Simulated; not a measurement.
# Ba2TbTeO6, PBE: a self-consistent calculation at fixed positions

Program: an electronic-structure code (development build), plane waves with its own PAW datasets. The cell is a known structure type with other elements put in, then strained and with its atoms displaced. It was generated, and needn't be a real material.

## Input

Lengths are in Å, energies in eV and positions fractional. Keys for the starting density, mixing and convergence are left out.

```yaml
crystal:
  lattice:
    - [0.014214, 4.220788, 4.277677]
    - [4.281339, 0.018524, 4.273367]
    - [4.209987, 4.145127, 0.089875]
  atoms:
    - { symbol: Ba, position: [0.248905, 0.24666, 0.246749] }
    - { symbol: Ba, position: [0.753143, 0.750161, 0.752957] }
    - { symbol: Tb, position: [0.003974, 0.001685, 0.997853] }
    - { symbol: Te, position: [0.500609, 0.507323, 0.503253] }
    - { symbol: O, position: [0.730751, 0.263323, 0.270997] }
    - { symbol: O, position: [0.25999, 0.726323, 0.269192] }
    - { symbol: O, position: [0.267487, 0.729476, 0.731727] }
    - { symbol: O, position: [0.725616, 0.267934, 0.73613] }
    - { symbol: O, position: [0.270972, 0.269912, 0.725812] }
    - { symbol: O, position: [0.732203, 0.720246, 0.274667] }
kpoints:
  mp_grid: { grid: [4, 4, 4], shift: [0.0, 0.0, 0.0] }
magnetization:
  spin_polarized: false
scf:
  occupations: { method: fermi_dirac }
  lower_state_search: "off"
hamiltonian:
  pseudopotentials: { kind: paw }
  xc: pbe
basis:
  ecutwfc: 420
```

## Result

- Free energy: -32230.4506 eV per cell, -3223.0451 eV per atom (its zero depends on the PAW datasets)
- Energy extrapolated to zero smearing: -32230.0228 eV per cell
- Valence electrons: 91
- k-points at the start of the run: 36
- Spin: not polarised

Electrons near each atom are the smooth valence density's integral over a sphere (radii in Å: Ba 1.40, Tb 1.40, Te 1.40, O 0.95). The spheres may overlap, only waves up to 11 Å⁻¹ are summed, and the values aren't ionic charges.

| Atom | Electrons |
|---|---|
| Ba 1 | 7.37 |
| Ba 2 | 7.37 |
| Tb 3 | 17.19 |
| Te 4 | 15.30 |
| O 5 | 5.70 |
| O 6 | 5.73 |
| O 7 | 5.77 |
| O 8 | 5.77 |
| O 9 | 5.73 |
| O 10 | 5.77 |

Long-wave Fourier components of the smooth valence density, as its integral over the cell times exp(-iG·r), in electrons:

| h k l | d, Å | Re | Im |
|---|---|---|---|
| 1 1 1 | 4.912 | -1.13 | 0.37 |
| 1 0 0 | 4.891 | -0.71 | -0.39 |
| 0 1 0 | 4.883 | -1.25 | 0.26 |
| 0 0 1 | 4.775 | -1.00 | 0.47 |
| 0 1 1 | 4.238 | 25.7 | -0.66 |
| 1 1 0 | 4.229 | 25.8 | -0.36 |
| 1 0 1 | 4.173 | 25.6 | -0.83 |
| 1 2 1 | 3.025 | 19.3 | -1.58 |
| 2 1 1 | 3.004 | 19.1 | -1.92 |
| 1 -1 0 | 2.994 | 19.0 | -0.36 |
| 1 0 -1 | 2.963 | 18.9 | 0.16 |
| 1 1 2 | 2.953 | 18.6 | -1.08 |
| 0 1 -1 | 2.937 | 18.8 | -0.76 |
| 2 2 1 | 2.575 | 4.56 | 0.42 |

This state isn't known to be the ground state.
